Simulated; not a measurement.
# Se3TiZr, HSE06: a self-consistent calculation at fixed positions

Program: an electronic-structure code (development build), plane waves with its own PAW datasets. The cell is a crystal's, with a point defect. It was generated, and needn't be a real material.

## Input

Lengths are in Å, energies in eV and positions fractional. Keys for the starting density, mixing and convergence are left out.

```yaml
crystal:
  lattice:
    - [6.17447, -0.141831, 0.039982]
    - [-0.085308, 3.666752, -0.036914]
    - [0.040637, -0.062379, 5.945881]
  atoms:
    - { symbol: Se, position: [0.267171, 0.001996, 0.299799] }
    - { symbol: Se, position: [0.751117, 0.020516, 0.660362] }
    - { symbol: Ti, position: [0.002938, 0.015197, 0.010722], spin: 1.0 }
    - { symbol: Se, position: [0.765571, 0.481155, 0.169855] }
    - { symbol: Zr, position: [0.014333, 0.513793, 0.484087] }
kpoints:
  mp_grid: { grid: [2, 3, 2], shift: [0, 0, 0] }
magnetization:
  spin_polarized: true
scf:
  occupations: { method: fermi_dirac }
hamiltonian:
  pseudopotentials: { kind: paw }
  xc: hse06
basis:
  ecutwfc: 420
```

## Result

The hybrid ran on the mesh above. Its free energy and density were then corrected to a 3×5×3 mesh, by adding the change that a PBE run showed between the two meshes.

- Free energy: -23101.4950 eV per cell, -4620.2990 eV per atom (its zero depends on the PAW datasets)
- Valence electrons: 72
- k-points at the start of the run: 8
- Spin: collinear
- Total spin moment of the cell: about 2.7 μB

Electrons near each atom are the smooth valence density's integral over a sphere (radii in Å: Se 1.40, Ti 1.40, Zr 1.40). The spheres may overlap, only waves up to 11 Å⁻¹ are summed, and the values aren't ionic charges. The spin moments are the program's own, from other spheres that don't overlap.

| Atom | Electrons | Spin moment, μB |
|---|---|---|
| Se 1 | 15.26 | -0.02 |
| Se 2 | 15.14 | 0.01 |
| Ti 3 | 10.89 | 0.97 |
| Se 4 | 15.25 | -0.04 |
| Zr 5 | 10.09 | 0.15 |

Long-wave Fourier components of the smooth valence density, as its integral over the cell times exp(-iG·r), in electrons:

| h k l | d, Å | Re | Im |
|---|---|---|---|
| 1 0 0 | 6.169 | 20.0 | 13.5 |
| 0 0 1 | 5.945 | -4.53 | -15.8 |
| 1 0 1 | 4.308 | -10.3 | 2.61 |
| 1 0 -1 | 4.254 | 14.2 | 5.03 |
| 0 1 0 | 3.663 | 13.4 | -3.35 |
| 1 -1 0 | 3.215 | -3.56 | -10.6 |
| 0 1 -1 | 3.147 | -1.24 | -9.70 |
| 0 1 1 | 3.091 | -1.39 | 7.51 |
| 1 1 0 | 3.088 | 1.89 | -11.0 |
| 2 0 0 | 3.085 | -19.4 | 3.61 |
| 0 0 2 | 2.972 | -6.46 | -12.4 |
| 1 -1 1 | 2.857 | -15.6 | -4.74 |
| 1 -1 -1 | 2.800 | 39.5 | -8.59 |
| 1 1 -1 | 2.752 | 38.9 | -11.1 |

This state isn't known to be the ground state.
